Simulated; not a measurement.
# Nd2B2N2H10, PBE: a self-consistent calculation at fixed positions

Program: an electronic-structure code (development build), plane waves with its own PAW datasets. The cell is a known structure type with other elements put in, then strained and with its atoms displaced. It was generated, and needn't be a real material.

## Input

Lengths are in Å, energies in eV and positions fractional. Keys for the starting density, mixing and convergence are left out.

```yaml
crystal:
  lattice:
    - [3.3065, 2.932076, -0.039242]
    - [3.293586, -2.917462, -0.032772]
    - [0.089081, 0.009057, -8.217748]
  atoms:
    - { symbol: Nd, position: [0.647776, 0.345634, 0.155722] }
    - { symbol: Nd, position: [0.345152, 0.655048, 0.654024] }
    - { symbol: B, position: [0.8538, 0.151883, 0.975181] }
    - { symbol: B, position: [0.142518, 0.863201, 0.476603] }
    - { symbol: "N", position: [0.103247, 0.889283, 0.047735] }
    - { symbol: "N", position: [0.902841, 0.102021, 0.546391] }
    - { symbol: H, position: [0.963703, 0.314438, 0.904888] }
    - { symbol: H, position: [0.030305, 0.684296, 0.409142] }
    - { symbol: H, position: [0.67935, 0.03127, 0.907369] }
    - { symbol: H, position: [0.311749, 0.973355, 0.411138] }
    - { symbol: H, position: [0.210666, 0.790132, 0.948935] }
    - { symbol: H, position: [0.787897, 0.211504, 0.454753] }
    - { symbol: H, position: [0.011884, 0.748815, 0.114666] }
    - { symbol: H, position: [0.993168, 0.251777, 0.622561] }
    - { symbol: H, position: [0.258291, 0.985507, 0.115916] }
    - { symbol: H, position: [0.740667, 0.009176, 0.616909] }
kpoints:
  mp_grid: { grid: [4, 4, 3], shift: [0.0, 0.0, 0.5] }
magnetization:
  spin_polarized: false
scf:
  occupations: { method: fermi_dirac }
  lower_state_search: "off"
hamiltonian:
  pseudopotentials: { kind: paw }
  xc: pbe
basis:
  ecutwfc: 420
```

## Result

- Free energy: -15888.1418 eV per cell, -993.0089 eV per atom (its zero depends on the PAW datasets)
- Energy extrapolated to zero smearing: -15887.4968 eV per cell
- Valence electrons: 54
- k-points at the start of the run: 26
- Spin: not polarised

Electrons near each atom are the smooth valence density's integral over a sphere (radii in Å: Nd 1.40, B 1.15, N 1.02, H 0.66). The spheres may overlap, only waves up to 11 Å⁻¹ are summed, and the values aren't ionic charges.

| Atom | Electrons |
|---|---|
| Nd 1 | 12.05 |
| Nd 2 | 12.04 |
| B 3 | 4.30 |
| B 4 | 4.51 |
| N 5 | 5.66 |
| N 6 | 5.65 |
| H 7 | 0.88 |
| H 8 | 0.82 |
| H 9 | 0.81 |
| H 10 | 0.88 |
| H 11 | 0.97 |
| H 12 | 1.00 |
| H 13 | 1.12 |
| H 14 | 0.94 |
| H 15 | 0.95 |
| H 16 | 0.95 |

Long-wave Fourier components of the smooth valence density, as its integral over the cell times exp(-iG·r), in electrons:

| h k l | d, Å | Re | Im |
|---|---|---|---|
| 0 0 1 | 8.216 | -0.13 | 0.02 |
| 1 0 0 | 4.387 | 0.94 | -0.37 |
| 0 1 0 | 4.368 | 1.20 | 0.05 |
| 0 0 2 | 4.108 | 6.86 | -19.1 |
| 1 0 1 | 3.896 | 7.99 | 6.27 |
| 0 1 1 | 3.877 | -8.56 | -5.70 |
| 1 0 -1 | 3.844 | -8.43 | 5.58 |
| 0 1 -1 | 3.836 | 7.97 | -5.79 |
| 1 1 0 | 3.299 | 26.1 | 0.19 |
| 1 1 1 | 3.085 | 0.33 | 0.32 |
| 1 1 -1 | 3.039 | -0.36 | 0.47 |
| 1 0 2 | 3.023 | 9.45 | 4.28 |
| 0 1 2 | 3.012 | 9.83 | 4.37 |
| 1 0 -2 | 2.975 | 9.96 | -4.40 |

This state isn't known to be the ground state.
